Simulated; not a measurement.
# CCl4, r2SCAN: a self-consistent calculation at fixed positions

Program: an electronic-structure code (development build), plane waves with its own PAW datasets. The system is an isolated atom, molecule or cluster in a periodic box.

## Input

Lengths are in Å, energies in eV and positions fractional. Keys for the starting density, mixing and convergence are left out.

```yaml
crystal:
  lattice:
    - [13.5752, 0.0, 0.0]
    - [0.0, 13.675441, 0.0]
    - [0.0, 0.0, 14.075962]
  atoms:
    - { symbol: C, position: [0.533548338, 0.473073755, 0.489398105] }
    - { symbol: Cl, position: [0.585580411, 0.591646181, 0.501004164] }
    - { symbol: Cl, position: [0.588630853, 0.409979658, 0.396734401] }
    - { symbol: Cl, position: [0.411369147, 0.479577093, 0.46999671] }
    - { symbol: Cl, position: [0.554213416, 0.408353819, 0.603265599] }
kpoints:
  mp_grid: { grid: [1, 1, 1], shift: [0.0, 0.0, 0.0] }
magnetization:
  spin_polarized: false
scf:
  occupations: { method: fermi_dirac }
  lower_state_search: "off"
hamiltonian:
  pseudopotentials: { kind: paw }
  xc: r2scan
basis:
  ecutwfc: 500
```

## Result

- Free energy: -4586.6614 eV per cell, -917.3323 eV per atom (its zero depends on the PAW datasets)
- Energy extrapolated to zero smearing: -4586.6614 eV per cell
- Valence electrons: 32
- k-points at the start of the run: 1
- Spin: not polarised

Electrons near each atom are the smooth valence density's integral over a sphere (radii in Å: C 1.06, Cl 1.28). The spheres may overlap, only waves up to 11 Å⁻¹ are summed, and the values aren't ionic charges.

| Atom | Electrons |
|---|---|
| C 1 | 4.25 |
| Cl 2 | 6.34 |
| Cl 3 | 6.39 |
| Cl 4 | 6.47 |
| Cl 5 | 6.27 |

Long-wave Fourier components of the smooth valence density, as its integral over the cell times exp(-iG·r), in electrons:

| h k l | d, Å | Re | Im |
|---|---|---|---|
| 0 0 1 | 14.076 | -28.1 | -1.44 |
| 0 1 0 | 13.675 | -27.5 | -5.13 |
| 1 0 0 | 13.575 | -27.4 | 6.53 |
| 0 1 1 | 9.809 | 24.1 | 4.95 |
| 0 1 -1 | 9.809 | 24.4 | 2.14 |
| 1 0 1 | 9.771 | 24.2 | -4.40 |
| 1 0 -1 | 9.771 | 23.9 | -6.11 |
| 1 1 0 | 9.634 | 24.5 | -0.34 |
| 1 -1 0 | 9.634 | 22.7 | -9.51 |
| 1 1 1 | 7.950 | -21.2 | -0.51 |
| 1 1 -1 | 7.950 | -21.0 | 1.90 |
| 1 -1 1 | 7.950 | -20.5 | 6.51 |
| 1 -1 -1 | 7.950 | -20.5 | 7.68 |
| 0 0 2 | 7.038 | 18.6 | 2.57 |

This state isn't known to be the ground state.
